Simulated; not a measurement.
# Eu4Sn8, PBE: a self-consistent calculation at fixed positions

Program: an electronic-structure code (development build), plane waves with its own PAW datasets. The cell is a known structure type with other elements put in, then strained and with its atoms displaced. It was generated, and needn't be a real material.

## Input

Lengths are in Å, energies in eV and positions fractional. Keys for the starting density, mixing and convergence are left out.

```yaml
crystal:
  lattice:
    - [4.650917, 0.077845, 0.07109]
    - [-2.258043, 3.96942, -0.112415]
    - [0.283884, -0.354455, 18.800469]
  atoms:
    - { symbol: Eu, position: [0.003297, 0.974584, 0.000948] }
    - { symbol: Eu, position: [0.007036, 0.016311, 0.487283] }
    - { symbol: Eu, position: [0.025749, 0.988344, 0.24696] }
    - { symbol: Eu, position: [0.023061, 0.027166, 0.739052] }
    - { symbol: Sn, position: [0.665091, 0.32723, 0.159568] }
    - { symbol: Sn, position: [0.328762, 0.658818, 0.66413] }
    - { symbol: Sn, position: [0.677147, 0.349966, 0.338467] }
    - { symbol: Sn, position: [0.343416, 0.703368, 0.844018] }
    - { symbol: Sn, position: [0.375959, 0.671222, 0.126932] }
    - { symbol: Sn, position: [0.667454, 0.354154, 0.619283] }
    - { symbol: Sn, position: [0.288471, 0.641317, 0.384475] }
    - { symbol: Sn, position: [0.634892, 0.323741, 0.882123] }
kpoints:
  mp_grid: { grid: [5, 5, 1], shift: [0.0, 0.0, 0.5] }
magnetization:
  spin_polarized: false
scf:
  occupations: { method: fermi_dirac }
  lower_state_search: "off"
hamiltonian:
  pseudopotentials: { kind: paw }
  xc: pbe
basis:
  ecutwfc: 420
```

## Result

- Free energy: -83235.8363 eV per cell, -6936.3197 eV per atom (its zero depends on the PAW datasets)
- Energy extrapolated to zero smearing: -83234.0816 eV per cell
- Valence electrons: 180
- k-points at the start of the run: 13
- Spin: not polarised

Electrons near each atom are the smooth valence density's integral over a sphere (radii in Å: Eu 1.40, Sn 1.40). The spheres may overlap, only waves up to 11 Å⁻¹ are summed, and the values aren't ionic charges.

| Atom | Electrons |
|---|---|
| Eu 1 | 14.67 |
| Eu 2 | 14.69 |
| Eu 3 | 14.85 |
| Eu 4 | 14.85 |
| Sn 5 | 12.48 |
| Sn 6 | 12.47 |
| Sn 7 | 12.41 |
| Sn 8 | 12.41 |
| Sn 9 | 12.42 |
| Sn 10 | 12.35 |
| Sn 11 | 12.40 |
| Sn 12 | 12.39 |

Long-wave Fourier components of the smooth valence density, as its integral over the cell times exp(-iG·r), in electrons:

| h k l | d, Å | Re | Im |
|---|---|---|---|
| 0 0 1 | 18.783 | -0.64 | -1.84 |
| 0 0 2 | 9.392 | -19.2 | -0.13 |
| 0 0 3 | 6.261 | 1.13 | -2.34 |
| 0 0 4 | 4.696 | -19.8 | 12.9 |
| 1 0 0 | 4.081 | 6.25 | -4.62 |
| 0 1 0 | 4.004 | 6.39 | 0.25 |
| 1 0 1 | 3.994 | 0.57 | -1.14 |
| 1 0 -1 | 3.982 | -12.7 | 4.49 |
| 1 -1 0 | 3.961 | 9.13 | -5.75 |
| 0 1 -1 | 3.948 | 7.40 | 2.24 |
| 1 -1 1 | 3.912 | -6.37 | -3.26 |
| 0 1 1 | 3.886 | -0.10 | 4.40 |
| 1 -1 -1 | 3.840 | 7.24 | -1.37 |
| 0 0 5 | 3.757 | -2.92 | -4.29 |

This state isn't known to be the ground state.
